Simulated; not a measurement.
# Re6Ce2, PBE: a self-consistent calculation at fixed positions

Program: an electronic-structure code (development build), plane waves with its own PAW datasets. The cell is a known structure type with other elements put in, at an estimated volume. It was generated, and needn't be a real material.

## Input

Lengths are in Å, energies in eV and positions fractional. Keys for the starting density, mixing and convergence are left out.

```yaml
crystal:
  lattice:
    - [4.10019672, 0.0, 0.0]
    - [0.0, 8.20039344, 0.0]
    - [0.0, 0.0, 4.10019672]
  atoms:
    - { symbol: Re, position: [0.0, 0.25, 0.5] }
    - { symbol: Re, position: [0.0, 0.75, 0.5] }
    - { symbol: Re, position: [0.5, 0.0, 0.5] }
    - { symbol: Re, position: [0.5, 0.5, 0.5] }
    - { symbol: Re, position: [0.5, 0.25, 0.0] }
    - { symbol: Re, position: [0.5, 0.75, 0.0] }
    - { symbol: Ce, position: [0.0, 0.0, 0.0] }
    - { symbol: Ce, position: [0.0, 0.5, 0.0] }
kpoints:
  mp_grid: { grid: [5, 3, 5], shift: [0.0, 0.0, 0.0] }
magnetization:
  spin_polarized: true
scf:
  occupations: { method: fermi_dirac }
hamiltonian:
  pseudopotentials: { kind: paw }
  xc: pbe
basis:
  ecutwfc: 420
```

## Result

- Free energy: -78353.9968 eV per cell, -9794.2496 eV per atom (its zero depends on the PAW datasets)
- Energy extrapolated to zero smearing: -78353.7025 eV per cell
- Valence electrons: 114
- k-points at the start of the run: 12
- Spin: collinear, with every site's spin moment under 0.01 μB

Electrons near each atom are the smooth valence density's integral over a sphere (radii in Å: Re 1.40, Ce 1.40). The spheres may overlap, only waves up to 11 Å⁻¹ are summed, and the values aren't ionic charges.

| Atom | Electrons |
|---|---|
| Re 1 | 13.71 |
| Re 2 | 13.71 |
| Re 3 | 13.71 |
| Re 4 | 13.71 |
| Re 5 | 13.71 |
| Re 6 | 13.71 |
| Ce 7 | 9.93 |
| Ce 8 | 9.93 |

Long-wave Fourier components of the smooth valence density, as its integral over the cell times exp(-iG·r), in electrons:

| h k l | d, Å | Re | Im |
|---|---|---|---|
| 0 0 1 | 4.100 | -7.21 | 0.00 |
| 0 2 0 | 4.100 | -7.21 | 0.00 |
| 1 0 0 | 4.100 | -7.21 | 0.00 |
| 0 2 1 | 2.899 | -7.23 | 0.00 |
| 0 2 -1 | 2.899 | -7.23 | 0.00 |
| 1 0 1 | 2.899 | -7.24 | 0.00 |
| 1 0 -1 | 2.899 | -7.24 | 0.00 |
| 1 2 0 | 2.899 | -7.23 | 0.00 |
| 1 -2 0 | 2.899 | -7.23 | 0.00 |
| 1 2 1 | 2.367 | 41.6 | 0.00 |
| 1 2 -1 | 2.367 | 41.6 | 0.00 |
| 1 -2 1 | 2.367 | 41.6 | 0.00 |
| 1 -2 -1 | 2.367 | 41.6 | 0.00 |
| 0 0 2 | 2.050 | 31.4 | 0.00 |

This state isn't known to be the ground state. An open f shell has many self-consistent states, and a run often ends in a higher one.
